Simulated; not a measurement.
# N4Ti4I4, PBE: a self-consistent calculation at fixed positions

Program: an electronic-structure code (development build), plane waves with its own PAW datasets. The cell is a slab in vacuum. It was generated, and needn't be a real material.

## Input

Lengths are in Å, energies in eV and positions fractional. Keys for the starting density, mixing and convergence are left out.

```yaml
crystal:
  lattice:
    - [4.064336, 0.0, 0.0]
    - [0.006387, 3.593404, 0.0]
    - [0.0, 0.0, 31.37596226]
  atoms:
    - { symbol: "N", position: [0.048262, 0.987466, 0.34478206] }
    - { symbol: "N", position: [0.072835, 0.016522, 0.63890514] }
    - { symbol: "N", position: [0.511028, 0.518299, 0.3618969] }
    - { symbol: "N", position: [0.563226, 0.492608, 0.65348945] }
    - { symbol: Ti, position: [0.007151, 0.512653, 0.37881434] }
    - { symbol: Ti, position: [0.060923, 0.488634, 0.66787968] }
    - { symbol: Ti, position: [0.51538, 0.98376, 0.33349465] }
    - { symbol: Ti, position: [0.545646, 0.02388, 0.62378834] }
    - { symbol: I, position: [0.048538, 0.043375, 0.44754823] }
    - { symbol: I, position: [0.074933, 0.000454, 0.73357296] }
    - { symbol: I, position: [0.495425, 0.501238, 0.26642704] }
    - { symbol: I, position: [0.559459, 0.499804, 0.55451783] }
kpoints:
  mp_grid: { grid: [5, 5, 1], shift: [0.5, 0.5, 0.0] }
magnetization:
  spin_polarized: false
scf:
  occupations: { method: fermi_dirac }
hamiltonian:
  pseudopotentials: { kind: paw }
  xc: pbe
basis:
  ecutwfc: 420
efield:
  axis: 3
  dipole_correction: true
```

## Result

- Free energy: -41599.4826 eV per cell, -3466.6235 eV per atom (its zero depends on the PAW datasets)
- Energy extrapolated to zero smearing: -41599.4799 eV per cell
- Valence electrons: 136
- k-points at the start of the run: 13
- Spin: not polarised

Electrons near each atom are the smooth valence density's integral over a sphere (radii in Å: N 1.02, Ti 1.40, I 1.40). The spheres may overlap, only waves up to 11 Å⁻¹ are summed, and the values aren't ionic charges.

| Atom | Electrons |
|---|---|
| N 1 | 4.91 |
| N 2 | 4.96 |
| N 3 | 4.95 |
| N 4 | 4.94 |
| Ti 5 | 11.17 |
| Ti 6 | 11.44 |
| Ti 7 | 11.55 |
| Ti 8 | 11.40 |
| I 9 | 15.13 |
| I 10 | 15.16 |
| I 11 | 15.14 |
| I 12 | 15.13 |

Long-wave Fourier components of the smooth valence density, as the integral over the cell of the density times exp(-iG·r), in electrons:

| h k l | d, Å | Re | Im |
|---|---|---|---|
| 0 0 1 | 31.376 | -76.5 | 0.38 |
| 0 0 2 | 15.688 | -22.9 | -0.28 |
| 0 0 3 | 10.459 | 48.4 | -0.22 |
| 0 0 4 | 7.844 | -12.9 | 0.63 |
| 0 0 5 | 6.275 | -4.33 | -0.59 |
| 0 0 6 | 5.229 | -4.91 | 0.26 |
| 0 0 7 | 4.482 | -0.07 | -0.06 |
| 1 0 0 | 4.064 | -1.62 | -6.77 |
| 1 0 1 | 4.031 | 3.45 | 18.3 |
| 1 0 -1 | 4.031 | -3.26 | -17.5 |
| 1 0 2 | 3.934 | 5.98 | 19.4 |
| 1 0 -2 | 3.934 | -1.85 | -3.91 |
| 0 0 8 | 3.922 | 9.59 | 0.24 |
| 1 0 3 | 3.788 | -15.0 | -54.9 |

This state isn't known to be the ground state.
